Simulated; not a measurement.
# Sr2CuO2Cl2, PBE: a self-consistent calculation at fixed positions

Program: an electronic-structure code (development build), plane waves with its own PAW datasets. The cell is strained, with displaced atoms. It was generated, and needn't be a real material.

## Input

Lengths are in Å, energies in eV and positions fractional. Keys for the starting density, mixing and convergence are left out.

```yaml
crystal:
  lattice:
    - [-0.003814, 3.935606, 0.004937]
    - [3.946957, -0.003814, -0.005311]
    - [1.982005, 1.956196, -7.738419]
  atoms:
    - { symbol: Sr, position: [0.376291, 0.434782, 0.221792] }
    - { symbol: Sr, position: [0.653035, 0.622516, 0.792871] }
    - { symbol: Cu, position: [0.984019, 0.960172, 0.975379] }
    - { symbol: O, position: [0.496967, 0.046103, 0.008535] }
    - { symbol: O, position: [0.095235, 0.533721, 0.007057] }
    - { symbol: Cl, position: [0.169727, 0.102684, 0.663728] }
    - { symbol: Cl, position: [0.801973, 0.83987, 0.35639] }
kpoints:
  mp_grid: { grid: [5, 5, 3], shift: [0.5, 0.5, 0.5] }
magnetization:
  spin_polarized: false
scf:
  occupations: { method: fermi_dirac }
  lower_state_search: "off"
hamiltonian:
  pseudopotentials: { kind: paw }
  xc: pbe
basis:
  ecutwfc: 420
```

## Result

- Free energy: -17014.9781 eV per cell, -2430.7112 eV per atom (its zero depends on the PAW datasets)
- Energy extrapolated to zero smearing: -17014.9423 eV per cell
- Valence electrons: 65
- k-points at the start of the run: 38
- Spin: not polarised

Electrons near each atom are the smooth valence density's integral over a sphere (radii in Å: Sr 1.40, Cu 1.40, O 0.95, Cl 1.28). The spheres may overlap, only waves up to 11 Å⁻¹ are summed, and the values aren't ionic charges.

| Atom | Electrons |
|---|---|
| Sr 1 | 8.18 |
| Sr 2 | 8.20 |
| Cu 3 | 19.47 |
| O 4 | 5.65 |
| O 5 | 5.75 |
| Cl 6 | 6.35 |
| Cl 7 | 6.28 |

Long-wave Fourier components of the smooth valence density, as the integral over the cell of the density times exp(-iG·r), in electrons:

| h k l | d, Å | Re | Im |
|---|---|---|---|
| 0 0 1 | 7.738 | 26.1 | 2.46 |
| 0 0 2 | 3.869 | 11.3 | 5.29 |
| 0 1 1 | 3.827 | 8.00 | 8.01 |
| 0 1 0 | 3.822 | 11.7 | 6.50 |
| 1 0 0 | 3.817 | 11.0 | -0.31 |
| 1 0 1 | 3.812 | 8.70 | 2.70 |
| 0 1 2 | 3.139 | 10.1 | 5.67 |
| 1 0 -1 | 3.133 | 12.6 | -5.02 |
| 0 1 -1 | 3.131 | 10.8 | -1.22 |
| 1 0 2 | 3.125 | 7.35 | 3.16 |
| 1 -1 0 | 2.790 | 19.9 | -1.61 |
| 1 1 1 | 2.784 | 19.4 | 10.1 |
| 1 -1 -1 | 2.627 | 0.22 | -4.08 |
| 1 -1 1 | 2.621 | 8.12 | 1.18 |

This state isn't known to be the ground state.
